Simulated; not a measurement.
# ErSi2Zr2, PBE +U: a self-consistent calculation at fixed positions

Program: an electronic-structure code (development build), plane waves with its own PAW datasets. The cell is a known structure type with other elements put in, then strained and with its atoms displaced. It was generated, and needn't be a real material.

## Input

Lengths are in Å, energies in eV and positions fractional. Keys for the starting density, mixing and convergence are left out.

```yaml
crystal:
  lattice:
    - [0.016978, 4.373543, -0.013247]
    - [4.3774, 0.016978, 0.005136]
    - [2.191198, 2.210713, -5.094339]
  atoms:
    - { symbol: Er, position: [0.015828, 0.04954, 0.009167], spin: 3.0 }
    - { symbol: Si, position: [0.38263, 0.309533, 0.291616] }
    - { symbol: Si, position: [0.644706, 0.572698, 0.790333] }
    - { symbol: Zr, position: [0.716753, 0.223597, 0.523588] }
    - { symbol: Zr, position: [0.273637, 0.72113, 0.49325] }
kpoints:
  mp_grid: { grid: [5, 5, 4], shift: [0.5, 0.5, 0.0] }
magnetization:
  spin_polarized: true
scf:
  occupations: { method: fermi_dirac, width: 0.1126 }
hamiltonian:
  pseudopotentials: { kind: paw }
  xc: pbe
  hubbard:
    projectors: all-electron-ortho-atomic
    sites: [{ species: Er, l: f, u_eff: 5.4 }]
basis:
  ecutwfc: 420
```

## Result

- Free energy: -21726.0283 eV per cell, -4345.2057 eV per atom (its zero depends on the PAW datasets)
- Energy extrapolated to zero smearing: -21725.9401 eV per cell
- Valence electrons: 54
- k-points at the start of the run: 51
- Spin: collinear
- Total spin moment of the cell: about 3.1 μB

Electrons near each atom are the smooth valence density's integral over a sphere (radii in Å: Er 1.40, Si 1.40, Zr 1.40). The spheres may overlap, only waves up to 11 Å⁻¹ are summed, and the values aren't ionic charges. The spin moments are the program's own, from other spheres that don't overlap.

| Atom | Electrons | Spin moment, μB |
|---|---|---|
| Er 1 | 19.82 | 2.99 |
| Si 2 | 4.04 | 0.00 |
| Si 3 | 3.64 | -0.01 |
| Zr 4 | 10.51 | 0.01 |
| Zr 5 | 10.50 | 0.01 |

Eigenvalues of the Hubbard occupation matrices (spin up; spin down):

- Er 1 4f: 1.00 1.00 1.00 1.00 1.00 1.00 1.00; 0.01 0.02 0.03 1.00 1.00 1.00 1.00

Long-wave Fourier components of the smooth valence density, as its integral over the cell times exp(-iG·r), in electrons:

| h k l | d, Å | Re | Im |
|---|---|---|---|
| 0 0 1 | 5.090 | 0.01 | -0.08 |
| 1 0 1 | 4.027 | 15.2 | -1.63 |
| 0 1 0 | 4.025 | 13.3 | -6.26 |
| 0 1 1 | 4.018 | 14.3 | -6.23 |
| 1 0 0 | 4.010 | 11.2 | -1.53 |
| 1 1 1 | 3.106 | 3.39 | -8.45 |
| 1 -1 0 | 3.082 | 4.51 | 3.69 |
| 1 0 2 | 2.689 | 14.0 | -3.54 |
| 0 1 -1 | 2.685 | 12.9 | -2.78 |
| 0 1 2 | 2.679 | 11.1 | -5.71 |
| 1 0 -1 | 2.673 | 17.1 | -0.16 |
| 1 1 2 | 2.654 | 21.5 | -5.63 |
| 1 1 0 | 2.648 | 21.6 | -3.19 |
| 1 -1 1 | 2.643 | 22.7 | 0.08 |

This state isn't known to be the ground state. An open f shell has many self-consistent states, and a run often ends in a higher one.
